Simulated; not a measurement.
# Re4O8, r2SCAN +U: a self-consistent calculation at fixed positions

Program: an electronic-structure code (development build), plane waves with its own PAW datasets. The cell is a slab in vacuum. It was generated, and needn't be a real material.

## Input

Lengths are in Å, energies in eV and positions fractional. Keys for the starting density, mixing and convergence are left out.

```yaml
crystal:
  lattice:
    - [4.632239, 0.0, 0.0]
    - [0.234858, -5.695148, 0.0]
    - [0.0, 0.0, 16.010103]
  atoms:
    - { symbol: Re, position: [0.230298, 0.122577, 0.270339] }
    - { symbol: Re, position: [0.774711, 0.418278, 0.121871] }
    - { symbol: Re, position: [0.711378, 0.902494, 0.273727] }
    - { symbol: Re, position: [0.197212, 0.640616, 0.114614] }
    - { symbol: O, position: [0.129976, 0.374141, 0.035786] }
    - { symbol: O, position: [0.619799, 0.149409, 0.039002] }
    - { symbol: O, position: [0.833465, 0.126591, 0.199633] }
    - { symbol: O, position: [0.369153, 0.365879, 0.196156] }
    - { symbol: O, position: [0.857328, 0.643878, 0.204953] }
    - { symbol: O, position: [0.362504, 0.882723, 0.187177] }
    - { symbol: O, position: [0.136559, 0.903169, 0.031641] }
    - { symbol: O, position: [0.607042, 0.645971, 0.02956] }
kpoints:
  mp_grid: { grid: [4, 3, 1], shift: [0.5, 0.5, 0.0] }
magnetization:
  spin_polarized: false
scf:
  occupations: { method: fermi_dirac, width: 0.0572 }
  lower_state_search: "off"
hamiltonian:
  pseudopotentials: { kind: paw }
  xc: r2scan
  hubbard:
    projectors: all-electron-ortho-atomic
    sites: [{ species: Re, l: d, u_eff: 0.81 }]
basis:
  ecutwfc: 500
```

## Result

- Free energy: -48046.9018 eV per cell, -4003.9085 eV per atom (its zero depends on the PAW datasets)
- Energy extrapolated to zero smearing: -48046.8366 eV per cell
- Valence electrons: 108
- k-points at the start of the run: 6
- Spin: not polarised

Electrons near each atom are the smooth valence density's integral over a sphere (radii in Å: Re 1.40, O 0.95). The spheres may overlap, only waves up to 11 Å⁻¹ are summed, and the values aren't ionic charges.

| Atom | Electrons |
|---|---|
| Re 1 | 13.71 |
| Re 2 | 13.91 |
| Re 3 | 13.95 |
| Re 4 | 13.92 |
| O 5 | 5.47 |
| O 6 | 5.27 |
| O 7 | 5.78 |
| O 8 | 5.71 |
| O 9 | 5.85 |
| O 10 | 5.75 |
| O 11 | 5.33 |
| O 12 | 5.40 |

Eigenvalues of the Hubbard occupation matrices (for one spin):

- Re 1 5d: 0.33 0.45 0.61 0.64 0.65
- Re 2 5d: 0.40 0.42 0.49 0.58 0.61
- Re 3 5d: 0.34 0.42 0.58 0.64 0.68
- Re 4 5d: 0.38 0.42 0.48 0.60 0.62

Long-wave Fourier components of the smooth valence density, as the integral over the cell of the density times exp(-iG·r), in electrons:

| h k l | d, Å | Re | Im |
|---|---|---|---|
| 0 0 1 | 16.010 | 48.6 | -75.9 |
| 0 0 2 | 8.005 | -20.6 | -43.0 |
| 0 1 0 | 5.695 | 2.30 | 1.00 |
| 0 1 1 | 5.366 | -14.8 | -5.16 |
| 0 1 -1 | 5.366 | -14.6 | 9.31 |
| 0 0 3 | 5.337 | -5.59 | 1.96 |
| 0 1 2 | 4.641 | -15.5 | 22.3 |
| 0 1 -2 | 4.641 | -20.1 | -18.3 |
| 1 0 0 | 4.628 | 1.93 | 0.05 |
| 1 0 1 | 4.446 | 3.55 | -2.38 |
| 1 0 -1 | 4.446 | 1.38 | -0.21 |
| 1 0 2 | 4.007 | 0.72 | -6.17 |
| 1 0 -2 | 4.007 | 1.69 | 1.11 |
| 0 0 4 | 4.003 | 15.4 | -9.96 |

This state isn't known to be the ground state.
